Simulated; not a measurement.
# LuF3Co, PBE with spin-orbit coupling: a self-consistent calculation at fixed positions

Program: an electronic-structure code (development build), plane waves with its own PAW datasets. The cell is a known structure type with other elements put in, then strained and with its atoms displaced. It was generated, and needn't be a real material.

## Input

Lengths are in Å, energies in eV and positions fractional. Keys for the starting density, mixing and convergence are left out.

```yaml
crystal:
  lattice:
    - [3.88146, -0.042269, -0.052567]
    - [-0.042269, 3.814468, 0.016812]
    - [-0.052567, 0.016812, 3.883925]
  atoms:
    - { symbol: Lu, position: [0.005636, 0.004643, 0.99946] }
    - { symbol: F, position: [0.004139, 0.499638, 0.503831] }
    - { symbol: F, position: [0.48685, 0.992408, 0.507682] }
    - { symbol: F, position: [0.5006, 0.492032, 0.9936] }
    - { symbol: Co, position: [0.508847, 0.470482, 0.508347], spin: 3, spin_axis: [-0.00897, -0.76569, 0.64315] }
kpoints:
  mp_grid: { grid: [5, 5, 5], shift: [0.5, 0.0, 0.0] }
magnetization:
  noncollinear: true
  spin_orbit: true
scf:
  occupations: { method: fermi_dirac }
hamiltonian:
  pseudopotentials: { kind: paw_fr }
  xc: pbe
basis:
  ecutwfc: 420
```

## Result

- Free energy: -22299.7186 eV per cell, -4459.9437 eV per atom (its zero depends on the PAW datasets)
- Energy extrapolated to zero smearing: -22299.6759 eV per cell
- Valence electrons: 63
- k-points at the start of the run: 125
- Spin: spinor wavefunctions
- Total spin moment of the cell: about (-0.1, -1.9, 0.4) μB

Electrons near each atom are the smooth valence density's integral over a sphere (radii in Å: Lu 1.40, F 0.96, Co 1.39). The spheres may overlap, only waves up to 11 Å⁻¹ are summed, and the values aren't ionic charges. The spin moments are the program's own, under a smooth weight round each atom that overlaps its neighbours', so an atom can show some of a neighbour's spin and they needn't add up to the total.

| Atom | Electrons | Spin moment (x, y, z), μB |
|---|---|---|
| Lu 1 | 22.68 | 0.00, 0.07, -0.02 |
| F 2 | 6.77 | -0.01, -0.20, 0.04 |
| F 3 | 6.79 | -0.01, -0.23, 0.05 |
| F 4 | 6.77 | -0.01, -0.20, 0.04 |
| Co 5 | 17.73 | -0.10, -1.84, 0.40 |

Long-wave Fourier components of the smooth valence density, as its integral over the cell times exp(-iG·r), in electrons:

| h k l | d, Å | Re | Im |
|---|---|---|---|
| 0 0 1 | 3.883 | -0.64 | 1.48 |
| 1 0 0 | 3.880 | -0.62 | -0.53 |
| 0 1 0 | 3.814 | -0.47 | -3.18 |
| 1 0 -1 | 2.782 | 23.3 | 0.24 |
| 1 -1 0 | 2.750 | 22.8 | -3.31 |
| 0 1 1 | 2.732 | 23.0 | 0.61 |
| 0 1 -1 | 2.710 | 22.6 | 1.90 |
| 1 0 1 | 2.708 | 22.9 | -1.57 |
| 1 1 0 | 2.691 | 22.8 | 0.20 |
| 1 -1 -1 | 2.271 | 17.0 | 1.82 |
| 1 1 -1 | 2.225 | 16.6 | -2.06 |
| 1 -1 1 | 2.218 | 17.0 | 2.67 |
| 1 1 1 | 2.198 | 16.4 | -1.12 |
| 0 0 2 | 1.941 | 33.1 | -1.16 |

This state isn't known to be the ground state.
